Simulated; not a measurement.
# F5Bi, a composed functional: a self-consistent calculation at fixed positions

Program: an electronic-structure code (development build), plane waves with its own PAW datasets. The cell matches entry 1537392 of the Crystallography Open Database, at 1.025 times its volume per atom.

## Input

Lengths are in Å, energies in eV and positions fractional. Keys for the starting density, mixing and convergence are left out.

```yaml
crystal:
  lattice:
    - [-3.31782982, 3.31782982, 2.13206235]
    - [3.31782982, -3.31782982, 2.13206235]
    - [3.31782982, 3.31782982, -2.13206235]
  atoms:
    - { symbol: F, position: [0.109, 0.267, 0.376] }
    - { symbol: F, position: [0.267, 0.891, 0.158] }
    - { symbol: F, position: [0.891, 0.733, 0.624] }
    - { symbol: F, position: [0.733, 0.109, 0.842] }
    - { symbol: Bi, position: [0.0, 0.0, 0.0] }
    - { symbol: F, position: [0.5, 0.5, 0.0] }
kpoints:
  mp_grid: { grid: [5, 5, 4], shift: [0.5, 0.5, 0.5] }
magnetization:
  spin_polarized: false
scf:
  occupations: { method: cold, width: 0.2426 }
  lower_state_search: "off"
hamiltonian:
  pseudopotentials: { kind: paw }
  xc: { exchange: r2scan, correlation: pbesol }
basis:
  ecutwfc: 500
```

## Result

- Free energy: -16479.5285 eV per cell, -2746.5881 eV per atom (its zero depends on the PAW datasets)
- Energy extrapolated to zero smearing: -16479.5285 eV per cell
- Valence electrons: 50
- k-points at the start of the run: 50
- Spin: not polarised

Electrons near each atom are the smooth valence density's integral over a sphere (radii in Å: F 0.96, Bi 1.40). The spheres may overlap, only waves up to 11 Å⁻¹ are summed, and the values aren't ionic charges.

| Atom | Electrons |
|---|---|
| F 1 | 6.75 |
| F 2 | 6.75 |
| F 3 | 6.75 |
| F 4 | 6.75 |
| Bi 5 | 13.45 |
| F 6 | 6.78 |

Long-wave Fourier components of the smooth valence density, as its integral over the cell times exp(-iG·r), in electrons:

| h k l | d, Å | Re | Im |
|---|---|---|---|
| 0 0 1 | 4.692 | 14.9 | 0.00 |
| 1 -1 0 | 4.692 | 14.9 | 0.00 |
| 0 1 0 | 3.587 | 11.0 | 0.00 |
| 0 1 -1 | 3.587 | 11.0 | 0.00 |
| 1 0 0 | 3.587 | 11.0 | 0.00 |
| 1 0 -1 | 3.587 | 11.0 | 0.00 |
| 1 -1 1 | 3.318 | 5.21 | 0.00 |
| 1 -1 -1 | 3.318 | 5.21 | 0.00 |
| 0 1 1 | 2.436 | 4.35 | 0.00 |
| 0 1 -2 | 2.436 | -16.7 | 0.00 |
| 1 0 1 | 2.436 | -16.7 | 0.00 |
| 1 0 -2 | 2.436 | 4.35 | 0.00 |
| 1 -2 0 | 2.436 | -16.7 | 0.00 |
| 1 -2 1 | 2.436 | 4.35 | 0.00 |

This state isn't known to be the ground state.
